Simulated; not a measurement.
# AgRu, r2SCAN: a self-consistent calculation at fixed positions

Program: an electronic-structure code (development build), plane waves with its own PAW datasets. The system is an isolated atom, molecule or cluster in a periodic box.

## Input

Lengths are in Å, energies in eV and positions fractional. Keys for the starting density, mixing and convergence are left out.

```yaml
crystal:
  lattice:
    - [7.61951, 0.0, 0.0]
    - [0.0, 7.469448, 0.0]
    - [0.0, 0.0, 12.222997]
  atoms:
    - { symbol: Ag, position: [0.523496695, 0.482752098, 0.296504728], spin: 1.0 }
    - { symbol: Ru, position: [0.476503305, 0.517247902, 0.703495272], spin: -4.0 }
kpoints:
  mp_grid: { grid: [1, 1, 1], shift: [0.0, 0.0, 0.0] }
magnetization:
  spin_polarized: true
scf:
  occupations: { method: fermi_dirac }
hamiltonian:
  pseudopotentials: { kind: paw }
  xc: r2scan
basis:
  ecutwfc: 500
```

## Result

- Free energy: -13485.6299 eV per cell, -6742.8150 eV per atom (its zero depends on the PAW datasets)
- Energy extrapolated to zero smearing: -13485.6232 eV per cell
- Valence electrons: 35
- k-points at the start of the run: 1
- Spin: collinear
- Total spin moment of the cell: about -3.0 μB

Electrons near each atom are the smooth valence density's integral over a sphere (radii in Å: Ag 1.40, Ru 1.40). The spheres may overlap, only waves up to 11 Å⁻¹ are summed, and the values aren't ionic charges. The spin moments are the program's own, from other spheres that don't overlap.

| Atom | Electrons | Spin moment, μB |
|---|---|---|
| Ag 1 | 17.81 | 0.78 |
| Ru 2 | 14.46 | -3.75 |

Long-wave Fourier components of the smooth valence density, as its integral over the cell times exp(-iG·r), in electrons:

| h k l | d, Å | Re | Im |
|---|---|---|---|
| 0 0 1 | 12.223 | -9.78 | -2.93 |
| 1 0 0 | 7.620 | -31.9 | 0.46 |
| 0 1 0 | 7.469 | -32.0 | -0.34 |
| 1 0 1 | 6.466 | 13.3 | 2.82 |
| 1 0 -1 | 6.466 | 4.52 | -3.09 |
| 0 1 1 | 6.374 | 5.72 | 3.07 |
| 0 1 -1 | 6.374 | 12.2 | -2.88 |
| 0 0 2 | 6.112 | -25.8 | 1.72 |
| 1 1 0 | 5.334 | 29.8 | -0.12 |
| 1 -1 0 | 5.334 | 28.8 | -0.80 |
| 1 1 1 | 4.889 | -9.44 | -2.98 |
| 1 1 -1 | 4.889 | -7.26 | 3.05 |
| 1 -1 1 | 4.889 | -15.1 | -2.69 |
| 1 -1 -1 | 4.889 | -1.06 | 3.15 |

This state isn't known to be the ground state.
